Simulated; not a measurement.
# ReO3, PBE0: a self-consistent calculation at fixed positions

Program: an electronic-structure code (development build), plane waves with its own PAW datasets. The cell is strained, with displaced atoms. It was generated, and needn't be a real material.

## Input

Lengths are in Å, energies in eV and positions fractional. Keys for the starting density, mixing and convergence are left out.

```yaml
crystal:
  lattice:
    - [3.763559, 0.002238, 0.06506]
    - [0.002238, 3.710704, 0.006021]
    - [0.06506, 0.006021, 3.767111]
  atoms:
    - { symbol: Re, position: [0.003976, 0.004386, 0.987437] }
    - { symbol: O, position: [0.491631, 0.005857, 0.006967] }
    - { symbol: O, position: [0.986713, 0.495107, 0.003719] }
    - { symbol: O, position: [0.008281, 0.996561, 0.506418] }
kpoints:
  mp_grid: { grid: [3, 3, 3], shift: [0, 0, 0] }
magnetization:
  spin_polarized: false
scf:
  occupations: { method: fermi_dirac }
hamiltonian:
  pseudopotentials: { kind: paw }
  xc: pbe0
basis:
  ecutwfc: 420
```

## Result

The hybrid ran on the mesh above. Its free energy and density were then corrected to a 5×5×5 mesh, by adding the change that a PBE run showed between the two meshes.

- Free energy: -12566.7968 eV per cell, -3141.6992 eV per atom (its zero depends on the PAW datasets)
- Valence electrons: 33
- k-points at the start of the run: 14
- Spin: not polarised

Electrons near each atom are the smooth valence density's integral over a sphere (radii in Å: Re 1.40, O 0.95). The spheres may overlap, only waves up to 11 Å⁻¹ are summed, and the values aren't ionic charges.

| Atom | Electrons |
|---|---|
| Re 1 | 14.99 |
| O 2 | 5.84 |
| O 3 | 5.87 |
| O 4 | 5.84 |

Long-wave Fourier components of the smooth valence density, as the integral over the cell of the density times exp(-iG·r), in electrons:

| h k l | d, Å | Re | Im |
|---|---|---|---|
| 0 0 1 | 3.765 | 14.6 | 0.64 |
| 1 0 0 | 3.762 | 14.6 | -0.36 |
| 0 1 0 | 3.711 | 14.5 | -0.50 |
| 1 0 1 | 2.708 | 2.90 | 0.98 |
| 0 1 1 | 2.647 | 2.75 | 0.08 |
| 1 1 0 | 2.643 | 2.77 | -1.03 |
| 1 -1 0 | 2.640 | 2.79 | -0.86 |
| 0 1 -1 | 2.639 | 2.73 | -1.20 |
| 1 0 -1 | 2.616 | 2.67 | -0.66 |
| 1 1 1 | 2.191 | -4.86 | 0.16 |
| 1 -1 1 | 2.184 | -4.85 | 0.57 |
| 1 -1 -1 | 2.140 | -4.77 | -0.98 |
| 1 1 -1 | 2.137 | -4.82 | -1.38 |
| 0 0 2 | 1.883 | 12.3 | 0.02 |

A later search on this cell and these settings reached a state 3.5 meV per atom lower, so the state above isn't the ground state.
